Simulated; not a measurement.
# Cd3VF4, HSE06: a self-consistent calculation at fixed positions

Program: an electronic-structure code (development build), plane waves with its own PAW datasets. The cell is a known structure type with other elements put in, then strained and with its atoms displaced. It was generated, and needn't be a real material.

## Input

Lengths are in Å, energies in eV and positions fractional. Keys for the starting density, mixing and convergence are left out.

```yaml
crystal:
  lattice:
    - [0.005592, 5.415591, 0.043622]
    - [5.361123, 0.005592, 0.035573]
    - [2.648612, 2.667985, -5.21904]
  atoms:
    - { symbol: Cd, position: [0.497694, 0.496355, 0.005803] }
    - { symbol: V, position: [0.003834, 0.001173, 0.99482] }
    - { symbol: Cd, position: [0.255268, 0.741575, 0.499973] }
    - { symbol: Cd, position: [0.746633, 0.255178, 0.501245] }
    - { symbol: F, position: [0.093077, 0.700519, 0.19722] }
    - { symbol: F, position: [0.302427, 0.288827, 0.795375] }
    - { symbol: F, position: [0.699801, 0.100435, 0.196598] }
    - { symbol: F, position: [0.904986, 0.904988, 0.785633] }
kpoints:
  mp_grid: { grid: [2, 2, 2], shift: [0, 0, 0] }
magnetization:
  spin_polarized: false
scf:
  occupations: { method: fermi_dirac }
hamiltonian:
  pseudopotentials: { kind: paw }
  xc: hse06
basis:
  ecutwfc: 420
```

## Result

The hybrid ran on the mesh above. Its free energy and density were then corrected to a 4×4×4 mesh, by adding the change that a PBE run showed between the two meshes.

- Free energy: -30916.2612 eV per cell, -3864.5326 eV per atom (its zero depends on the PAW datasets)
- Valence electrons: 101
- k-points at the start of the run: 8
- Spin: not polarised

Electrons near each atom are the smooth valence density's integral over a sphere (radii in Å: Cd 1.40, V 1.40, F 0.96). The spheres may overlap, only waves up to 11 Å⁻¹ are summed, and the values aren't ionic charges.

| Atom | Electrons |
|---|---|
| Cd 1 | 18.56 |
| V 2 | 13.12 |
| Cd 3 | 18.56 |
| Cd 4 | 18.56 |
| F 5 | 6.77 |
| F 6 | 6.77 |
| F 7 | 6.76 |
| F 8 | 6.76 |

Long-wave Fourier components of the smooth valence density, as its integral over the cell times exp(-iG·r), in electrons:

| h k l | d, Å | Re | Im |
|---|---|---|---|
| 0 0 1 | 5.258 | 0.98 | 0.14 |
| 1 0 0 | 4.846 | -0.77 | -0.38 |
| 0 1 0 | 4.802 | -0.91 | -0.75 |
| 1 0 1 | 4.783 | 0.74 | 0.43 |
| 0 1 1 | 4.751 | 1.58 | 0.95 |
| 1 1 1 | 3.813 | -3.44 | -0.03 |
| 1 -1 0 | 3.806 | -3.44 | -0.53 |
| 1 1 0 | 3.118 | 50.5 | 19.2 |
| 1 -1 -1 | 3.086 | 49.1 | -19.6 |
| 1 -1 1 | 3.080 | 49.6 | 17.9 |
| 1 1 2 | 3.057 | 51.5 | -19.4 |
| 1 0 -1 | 2.964 | -6.77 | -1.21 |
| 0 1 -1 | 2.952 | -6.37 | -1.84 |
| 1 0 2 | 2.921 | -7.46 | 0.25 |

This state isn't known to be the ground state.
